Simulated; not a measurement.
# Cs2Se6Tb2K2, a composed functional: a self-consistent calculation at fixed positions

Program: an electronic-structure code (development build), plane waves with its own PAW datasets. The cell is a known structure type with other elements put in, at an estimated volume. It was generated, and needn't be a real material.

## Input

Lengths are in Å, energies in eV and positions fractional. Keys for the starting density, mixing and convergence are left out.

```yaml
crystal:
  lattice:
    - [4.327046, 0.0, 0.0]
    - [2.163523, -8.226432, 0.0]
    - [0.0, 0.0, -11.427262]
  atoms:
    - { symbol: Cs, position: [0.74084, 0.51832, 0.75] }
    - { symbol: Cs, position: [0.25916, 0.48168, 0.25] }
    - { symbol: Se, position: [0.05454, 0.89092, 0.75] }
    - { symbol: Se, position: [0.94546, 0.10908, 0.25] }
    - { symbol: Tb, position: [0.0, 0.0, 0.0] }
    - { symbol: Tb, position: [0.0, 0.0, 0.5] }
    - { symbol: Se, position: [0.38086, 0.23828, 0.94094] }
    - { symbol: Se, position: [0.61914, 0.76172, 0.44094] }
    - { symbol: Se, position: [0.61914, 0.76172, 0.05906] }
    - { symbol: Se, position: [0.38086, 0.23828, 0.55906] }
    - { symbol: K, position: [0.45975, 0.0805, 0.75] }
    - { symbol: K, position: [0.54025, 0.9195, 0.25] }
kpoints:
  mp_grid: { grid: [4, 3, 2], shift: [0.5, 0.5, 0.5] }
magnetization:
  spin_polarized: false
scf:
  occupations: { method: gaussian, width: 0.2664 }
  lower_state_search: "off"
hamiltonian:
  pseudopotentials: { kind: paw }
  xc:
    exchange: { pbe: { weight: 1.0, kappa: 0.885, mu: 0.1145 } }
    correlation: { pbe: { weight: 1.0, beta: 0.0479 } }
basis:
  ecutwfc: 420
```

## Result

- Free energy: -66341.2356 eV per cell, -5528.4363 eV per atom (its zero depends on the PAW datasets)
- Energy extrapolated to zero smearing: -66340.2272 eV per cell
- Valence electrons: 170
- k-points at the start of the run: 6
- Spin: not polarised

Electrons near each atom are the smooth valence density's integral over a sphere (radii in Å: Cs 1.40, Se 1.40, Tb 1.40, K 1.40). The spheres may overlap, only waves up to 11 Å⁻¹ are summed, and the values aren't ionic charges.

| Atom | Electrons |
|---|---|
| Cs 1 | 6.67 |
| Cs 2 | 6.67 |
| Se 3 | 15.04 |
| Se 4 | 15.04 |
| Tb 5 | 16.71 |
| Tb 6 | 16.71 |
| Se 7 | 14.97 |
| Se 8 | 14.97 |
| Se 9 | 14.97 |
| Se 10 | 14.97 |
| K 11 | 8.28 |
| K 12 | 8.28 |

Long-wave Fourier components of the smooth valence density, as its integral over the cell times exp(-iG·r), in electrons:

| h k l | d, Å | Re | Im |
|---|---|---|---|
| 0 1 0 | 8.226 | 62.0 | 0.00 |
| 0 1 1 | 6.676 | 8.53 | 0.00 |
| 0 1 -1 | 6.676 | -8.53 | 0.00 |
| 0 0 2 | 5.714 | 18.1 | 0.00 |
| 0 1 2 | 4.693 | 10.6 | 0.00 |
| 0 1 -2 | 4.693 | 10.6 | 0.00 |
| 1 0 0 | 4.185 | 1.68 | 0.00 |
| 1 1 0 | 4.185 | 1.68 | 0.00 |
| 0 2 0 | 4.113 | -1.79 | 0.00 |
| 1 0 1 | 3.929 | 14.9 | 0.00 |
| 1 0 -1 | 3.929 | -14.9 | 0.00 |
| 1 1 1 | 3.929 | -14.9 | 0.00 |
| 1 1 -1 | 3.929 | 14.9 | 0.00 |
| 0 2 1 | 3.870 | -9.53 | 0.00 |

This state isn't known to be the ground state.
